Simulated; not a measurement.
# SrSnHGa, PBE: a self-consistent calculation at fixed positions

Program: an electronic-structure code (development build), plane waves with its own PAW datasets. The cell is strained, with displaced atoms. It was generated, and needn't be a real material.

## Input

Lengths are in Å, energies in eV and positions fractional. Keys for the starting density, mixing and convergence are left out.

```yaml
crystal:
  lattice:
    - [4.578414, 0.119243, 0.040863]
    - [-2.18594, 3.731388, 0.065639]
    - [0.047319, 0.115089, 4.920068]
  atoms:
    - { symbol: Sr, position: [0.990992, 0.944893, 0.018264] }
    - { symbol: Sn, position: [0.357557, 0.652062, 0.473369] }
    - { symbol: H, position: [0.719775, 0.34761, 0.897659] }
    - { symbol: Ga, position: [0.692446, 0.315638, 0.606713] }
kpoints:
  mp_grid: { grid: [5, 5, 4], shift: [0.0, 0.0, 0.0] }
magnetization:
  spin_polarized: false
scf:
  occupations: { method: fermi_dirac }
  lower_state_search: "off"
hamiltonian:
  pseudopotentials: { kind: paw }
  xc: pbe
basis:
  ecutwfc: 420
```

## Result

- Free energy: -13368.5736 eV per cell, -3342.1434 eV per atom (its zero depends on the PAW datasets)
- Energy extrapolated to zero smearing: -13368.5689 eV per cell
- Valence electrons: 38
- k-points at the start of the run: 51
- Spin: not polarised

Electrons near each atom are the smooth valence density's integral over a sphere (radii in Å: Sr 1.40, Sn 1.40, H 0.66, Ga 1.40). The spheres may overlap, only waves up to 11 Å⁻¹ are summed, and the values aren't ionic charges.

| Atom | Electrons |
|---|---|
| Sr 1 | 8.04 |
| Sn 2 | 12.42 |
| H 3 | 0.77 |
| Ga 4 | 12.42 |

Long-wave Fourier components of the smooth valence density, as its integral over the cell times exp(-iG·r), in electrons:

| h k l | d, Å | Re | Im |
|---|---|---|---|
| 0 0 1 | 4.916 | -12.0 | 4.74 |
| 1 0 0 | 4.008 | -4.13 | 2.98 |
| 1 -1 0 | 3.826 | -4.99 | 0.10 |
| 0 1 0 | 3.784 | -4.75 | 0.03 |
| 1 0 1 | 3.167 | 5.63 | -1.20 |
| 0 1 1 | 3.067 | 18.6 | -1.19 |
| 1 0 -1 | 3.049 | 19.0 | 2.20 |
| 1 -1 -1 | 3.032 | 5.91 | -0.04 |
| 1 -1 1 | 3.006 | 16.8 | -8.91 |
| 0 1 -1 | 2.935 | 4.46 | 3.25 |
| 0 0 2 | 2.458 | 11.7 | -5.86 |
| 2 -1 0 | 2.287 | 16.1 | -6.61 |
| 1 1 0 | 2.260 | 16.9 | 0.20 |
| 1 -2 0 | 2.161 | 14.9 | -6.34 |

This state isn't known to be the ground state.
